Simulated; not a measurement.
# Ba2CuBrO2, a composed functional: a self-consistent calculation at fixed positions

Program: an electronic-structure code (development build), plane waves with its own PAW datasets. The cell is strained, with displaced atoms. It was generated, and needn't be a real material.

## Input

Lengths are in Å, energies in eV and positions fractional. Keys for the starting density, mixing and convergence are left out.

```yaml
crystal:
  lattice:
    - [3.98636, 0.036626, 0.095483]
    - [-1.961461, 3.863765, -0.096253]
    - [-1.763903, 1.147408, 9.587216]
  atoms:
    - { symbol: Ba, position: [0.742997, 0.255432, 0.24139], spin: 0.0 }
    - { symbol: Ba, position: [0.240828, 0.730513, 0.760464], spin: 0.0 }
    - { symbol: Cu, position: [0.50224, 0.506874, 0.498558], spin: 1.0 }
    - { symbol: Br, position: [0.999774, 0.999331, 0.003095], spin: 0.0 }
    - { symbol: O, position: [0.436846, 0.558204, 0.314992], spin: 0.0 }
    - { symbol: O, position: [0.561468, 0.447459, 0.681871], spin: 0.0 }
kpoints:
  mp_grid: { grid: [3, 3, 1], shift: [0, 0, 0] }
magnetization:
  spin_polarized: true
scf:
  occupations: { method: gaussian, width: 0.033 }
hamiltonian:
  pseudopotentials: { kind: paw }
  xc:
    exchange: pbe
    correlation: pbe
    exx: [{ coeff: 0.247, omega: 0.69 }, { coeff: 0.039 }]
basis:
  ecutwfc: 420
```

## Result

The hybrid ran on the mesh above. Its free energy and density were then corrected to a 5×5×2 mesh, by adding the change that a PBE run showed between the two meshes.

- Free energy: -22458.2351 eV per cell, -3743.0392 eV per atom (its zero depends on the PAW datasets)
- Valence electrons: 58
- k-points at the start of the run: 5
- Spin: collinear, with every site's spin moment under 0.01 μB

Electrons near each atom are the smooth valence density's integral over a sphere (radii in Å: Ba 1.40, Cu 1.40, Br 1.40, O 0.95). The spheres may overlap, only waves up to 11 Å⁻¹ are summed, and the values aren't ionic charges.

| Atom | Electrons |
|---|---|
| Ba 1 | 7.44 |
| Ba 2 | 7.44 |
| Cu 3 | 19.39 |
| Br 4 | 6.17 |
| O 5 | 5.73 |
| O 6 | 5.73 |

Long-wave Fourier components of the smooth valence density, as its integral over the cell times exp(-iG·r), in electrons:

| h k l | d, Å | Re | Im |
|---|---|---|---|
| 0 0 1 | 9.641 | -15.7 | -0.35 |
| 0 0 2 | 4.820 | 2.00 | 0.10 |
| 0 1 0 | 3.860 | -22.4 | 0.85 |
| 0 1 1 | 3.723 | 17.4 | -1.02 |
| 1 0 0 | 3.556 | -21.1 | 0.18 |
| 1 -1 -1 | 3.470 | -20.9 | -0.37 |
| 1 -1 0 | 3.461 | 17.7 | 0.55 |
| 0 1 -1 | 3.458 | 28.4 | -0.31 |
| 1 0 -1 | 3.442 | 17.5 | -0.80 |
| 1 0 1 | 3.240 | 26.5 | 0.22 |
| 0 0 3 | 3.214 | -4.06 | -0.30 |
| 0 1 2 | 3.184 | -8.43 | 0.26 |
| 1 -1 -2 | 3.099 | 25.2 | 0.41 |
| 1 -1 1 | 3.079 | -9.61 | -0.53 |

This state isn't known to be the ground state.
